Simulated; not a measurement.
# Tl11Bi4S16, r2SCAN: a self-consistent calculation at fixed positions

Program: an electronic-structure code (development build), plane waves with its own PAW datasets. The cell is a crystal's, with a point defect. It was generated, and needn't be a real material.

## Input

Lengths are in Å, energies in eV and positions fractional. Keys for the starting density, mixing and convergence are left out.

```yaml
crystal:
  lattice:
    - [0.004812, 8.367616, -0.034041]
    - [5.553594, -4.206793, 6.425127]
    - [10.040822, -4.151772, -6.418114]
  atoms:
    - { symbol: Tl, position: [0.625417, 0.862117, 0.629564] }
    - { symbol: Tl, position: [0.12293, 0.893382, 0.612067] }
    - { symbol: Tl, position: [0.138403, 0.390604, 0.113981] }
    - { symbol: Tl, position: [0.375993, 0.651946, 0.868232] }
    - { symbol: Tl, position: [0.38153, 0.1293, 0.366696] }
    - { symbol: Tl, position: [0.866054, 0.616989, 0.880335] }
    - { symbol: Tl, position: [0.887783, 0.106903, 0.376283] }
    - { symbol: Bi, position: [0.632451, 0.631149, 0.377617] }
    - { symbol: Bi, position: [0.63571, 0.135635, 0.875632] }
    - { symbol: Bi, position: [0.385837, 0.89629, 0.113431] }
    - { symbol: Bi, position: [0.373857, 0.357886, 0.6289] }
    - { symbol: Tl, position: [0.098192, 0.627615, 0.373326] }
    - { symbol: Tl, position: [0.12205, 0.12704, 0.880672] }
    - { symbol: Tl, position: [0.890902, 0.872712, 0.126035] }
    - { symbol: Tl, position: [0.87061, 0.382604, 0.629129] }
    - { symbol: S, position: [0.191989, 0.597885, 0.593107] }
    - { symbol: S, position: [0.189758, 0.093291, 0.095115] }
    - { symbol: S, position: [0.020125, 0.671329, 0.158339] }
    - { symbol: S, position: [0.011406, 0.150573, 0.658283] }
    - { symbol: S, position: [0.805339, 0.902727, 0.90836] }
    - { symbol: S, position: [0.805757, 0.400825, 0.4098] }
    - { symbol: S, position: [0.016461, 0.851486, 0.350256] }
    - { symbol: S, position: [0.991245, 0.351081, 0.842031] }
    - { symbol: S, position: [0.442972, 0.852979, 0.373345] }
    - { symbol: S, position: [0.434596, 0.320521, 0.876888] }
    - { symbol: S, position: [0.245609, 0.913311, 0.877144] }
    - { symbol: S, position: [0.230461, 0.402184, 0.371329] }
    - { symbol: S, position: [0.555231, 0.653704, 0.132571] }
    - { symbol: S, position: [0.565964, 0.17139, 0.618821] }
    - { symbol: S, position: [0.777921, 0.576069, 0.628382] }
    - { symbol: S, position: [0.772382, 0.07888, 0.118318] }
kpoints:
  mp_grid: { grid: [3, 2, 2], shift: [0.5, 0.0, 0.0] }
magnetization:
  spin_polarized: false
scf:
  occupations: { method: fermi_dirac }
  lower_state_search: "off"
hamiltonian:
  pseudopotentials: { kind: paw }
  xc: r2scan
total_charge: 1
basis:
  ecutwfc: 500
```

## Result

- Free energy: -190194.7110 eV per cell, -6135.3133 eV per atom (its zero depends on the PAW datasets)
- Energy extrapolated to zero smearing: -190194.5216 eV per cell
- Valence electrons: 298
- k-points at the start of the run: 8
- Spin: not polarised

Electrons near each atom are the smooth valence density's integral over a sphere (radii in Å: Tl 1.40, Bi 1.40, S 1.32). The spheres may overlap, only waves up to 11 Å⁻¹ are summed, and the values aren't ionic charges.

| Atom | Electrons |
|---|---|
| Tl 1 | 11.13 |
| Tl 2 | 11.14 |
| Tl 3 | 11.12 |
| Tl 4 | 11.12 |
| Tl 5 | 11.14 |
| Tl 6 | 11.13 |
| Tl 7 | 11.13 |
| Bi 8 | 12.48 |
| Bi 9 | 12.52 |
| Bi 10 | 12.51 |
| Bi 11 | 12.50 |
| Tl 12 | 11.38 |
| Tl 13 | 11.37 |
| Tl 14 | 11.42 |
| Tl 15 | 11.53 |
| S 16 | 5.22 |
| S 17 | 5.31 |
| S 18 | 5.29 |
| S 19 | 5.21 |
| S 20 | 5.27 |
| S 21 | 5.25 |
| S 22 | 5.33 |
| S 23 | 5.29 |
| S 24 | 5.17 |
| S 25 | 5.24 |
| S 26 | 5.23 |
| S 27 | 5.14 |
| S 28 | 5.15 |
| S 29 | 5.28 |
| S 30 | 5.38 |
| S 31 | 5.25 |

Long-wave Fourier components of the smooth valence density, as its integral over the cell times exp(-iG·r), in electrons:

| h k l | d, Å | Re | Im |
|---|---|---|---|
| 0 0 1 | 11.804 | -7.01 | 9.20 |
| 0 1 0 | 8.393 | 12.3 | 7.54 |
| 0 1 1 | 7.359 | 44.0 | -2.91 |
| 1 -1 -1 | 7.279 | -1.95 | 14.0 |
| 1 0 0 | 7.269 | 16.3 | -7.16 |
| 1 -1 0 | 7.036 | 1.45 | 3.33 |
| 1 0 -1 | 6.984 | 10.6 | 0.00 |
| 0 1 -1 | 6.418 | -2.01 | 12.2 |
| 0 0 2 | 5.902 | 3.32 | 11.0 |
| 1 0 1 | 5.616 | -3.84 | -13.3 |
| 1 -1 -2 | 5.599 | -9.98 | 1.35 |
| 1 -1 1 | 5.279 | 7.95 | 7.39 |
| 1 0 -2 | 5.239 | 4.15 | 4.56 |
| 0 1 2 | 5.192 | 8.16 | -4.92 |

This state isn't known to be the ground state.
